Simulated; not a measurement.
# Zn4Ho2, PBE: a self-consistent calculation at fixed positions

Program: an electronic-structure code (development build), plane waves with its own PAW datasets. The cell is disordered. It was generated, and needn't be a real material.

## Input

Lengths are in Å, energies in eV and positions fractional. Keys for the starting density, mixing and convergence are left out.

```yaml
crystal:
  lattice:
    - [5.484425, 0.382864, 0.269893]
    - [0.173297, 4.81323, -1.199985]
    - [0.029588, -0.963033, 5.189947]
  atoms:
    - { symbol: Zn, position: [0.338545, 0.967975, 0.523319] }
    - { symbol: Zn, position: [0.46367, 0.267882, 0.274818] }
    - { symbol: Zn, position: [0.647162, 0.74579, 0.104415] }
    - { symbol: Zn, position: [0.738935, 0.847532, 0.67829] }
    - { symbol: Ho, position: [0.962081, 0.309354, 0.205693] }
    - { symbol: Ho, position: [0.204482, 0.612764, 0.816799] }
kpoints:
  mp_grid: { grid: [4, 4, 4], shift: [0.0, 0.5, 0.5] }
magnetization:
  spin_polarized: false
scf:
  occupations: { method: fermi_dirac }
  lower_state_search: "off"
hamiltonian:
  pseudopotentials: { kind: paw }
  xc: pbe
basis:
  ecutwfc: 420
```

## Result

- Free energy: -35909.8283 eV per cell, -5984.9714 eV per atom (its zero depends on the PAW datasets)
- Energy extrapolated to zero smearing: -35909.1531 eV per cell
- Valence electrons: 90
- k-points at the start of the run: 32
- Spin: not polarised

Electrons near each atom are the smooth valence density's integral over a sphere (radii in Å: Zn 1.40, Ho 1.40). The spheres may overlap, only waves up to 11 Å⁻¹ are summed, and the values aren't ionic charges.

| Atom | Electrons |
|---|---|
| Zn 1 | 11.33 |
| Zn 2 | 11.39 |
| Zn 3 | 11.35 |
| Zn 4 | 11.23 |
| Ho 5 | 19.02 |
| Ho 6 | 19.02 |

Long-wave Fourier components of the smooth valence density, as its integral over the cell times exp(-iG·r), in electrons:

| h k l | d, Å | Re | Im |
|---|---|---|---|
| 1 0 0 | 5.461 | -0.59 | -5.32 |
| 0 0 1 | 4.786 | 3.59 | -6.43 |
| 0 1 0 | 4.486 | -4.60 | 5.60 |
| 0 1 -1 | 4.295 | 16.9 | 1.85 |
| 1 0 1 | 3.765 | 20.3 | 5.84 |
| 1 1 0 | 3.687 | -15.4 | -1.65 |
| 1 0 -1 | 3.454 | -4.03 | 4.19 |
| 1 1 -1 | 3.436 | 26.8 | -3.46 |
| 1 -1 1 | 3.320 | -3.92 | 10.7 |
| 1 -1 0 | 3.281 | -9.27 | 15.4 |
| 0 1 1 | 2.747 | -43.1 | 5.22 |
| 2 0 0 | 2.731 | -5.93 | 0.93 |
| 0 1 -2 | 2.617 | 12.1 | 21.6 |
| 1 1 1 | 2.584 | -17.2 | 5.98 |

This state isn't known to be the ground state.
